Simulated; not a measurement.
# HGeGaCa, revPBE0: a self-consistent calculation at fixed positions

Program: an electronic-structure code (development build), plane waves with its own PAW datasets. The cell is a known structure type with other elements put in, then strained and with its atoms displaced. It was generated, and needn't be a real material.

## Input

Lengths are in Å, energies in eV and positions fractional. Keys for the starting density, mixing and convergence are left out.

```yaml
crystal:
  lattice:
    - [2.165197, 3.728981, 0.06444]
    - [-2.127645, 3.7073, -0.011649]
    - [0.086199, 0.034529, 4.849894]
  atoms:
    - { symbol: H, position: [0.663128, 0.673968, 0.964309] }
    - { symbol: Ge, position: [0.274619, 0.369146, 0.423746] }
    - { symbol: Ga, position: [0.646708, 0.669231, 0.607579] }
    - { symbol: Ca, position: [0.99835, 0.06119, 0.037949] }
kpoints:
  mp_grid: { grid: [3, 3, 3], shift: [0, 0, 0] }
magnetization:
  spin_polarized: false
scf:
  occupations: { method: fermi_dirac }
hamiltonian:
  pseudopotentials: { kind: paw }
  xc: revpbe0
basis:
  ecutwfc: 420
```

## Result

The hybrid ran on the mesh above. Its free energy and density were then corrected to a 5×5×4 mesh, by adding the change that a revPBE run showed between the two meshes.

- Free energy: -9922.9460 eV per cell, -2480.7365 eV per atom (its zero depends on the PAW datasets)
- Valence electrons: 38
- k-points at the start of the run: 14
- Spin: not polarised

Electrons near each atom are the smooth valence density's integral over a sphere (radii in Å: H 0.66, Ge 1.40, Ga 1.40, Ca 1.40). The spheres may overlap, only waves up to 11 Å⁻¹ are summed, and the values aren't ionic charges.

| Atom | Electrons |
|---|---|
| H 1 | 0.67 |
| Ge 2 | 12.95 |
| Ga 3 | 12.07 |
| Ca 4 | 8.35 |

Long-wave Fourier components of the smooth valence density, as its integral over the cell times exp(-iG·r), in electrons:

| h k l | d, Å | Re | Im |
|---|---|---|---|
| 0 0 1 | 4.847 | -11.1 | -0.21 |
| 1 0 0 | 3.732 | -1.73 | -2.03 |
| 1 1 0 | 3.718 | -5.21 | -3.75 |
| 0 1 0 | 3.701 | -6.66 | -0.91 |
| 1 0 1 | 3.013 | 1.55 | -0.65 |
| 0 1 -1 | 2.975 | 22.7 | -0.32 |
| 1 1 1 | 2.970 | 21.1 | -3.59 |
| 1 1 -1 | 2.930 | 4.35 | -1.98 |
| 0 1 1 | 2.909 | 4.91 | -2.29 |
| 1 0 -1 | 2.905 | 19.3 | 7.44 |
| 0 0 2 | 2.424 | 11.2 | -2.79 |
| 2 1 0 | 2.155 | 18.1 | 4.05 |
| 1 -1 0 | 2.145 | 17.7 | 6.86 |
| 1 2 0 | 2.137 | 18.2 | -2.66 |

This state isn't known to be the ground state.
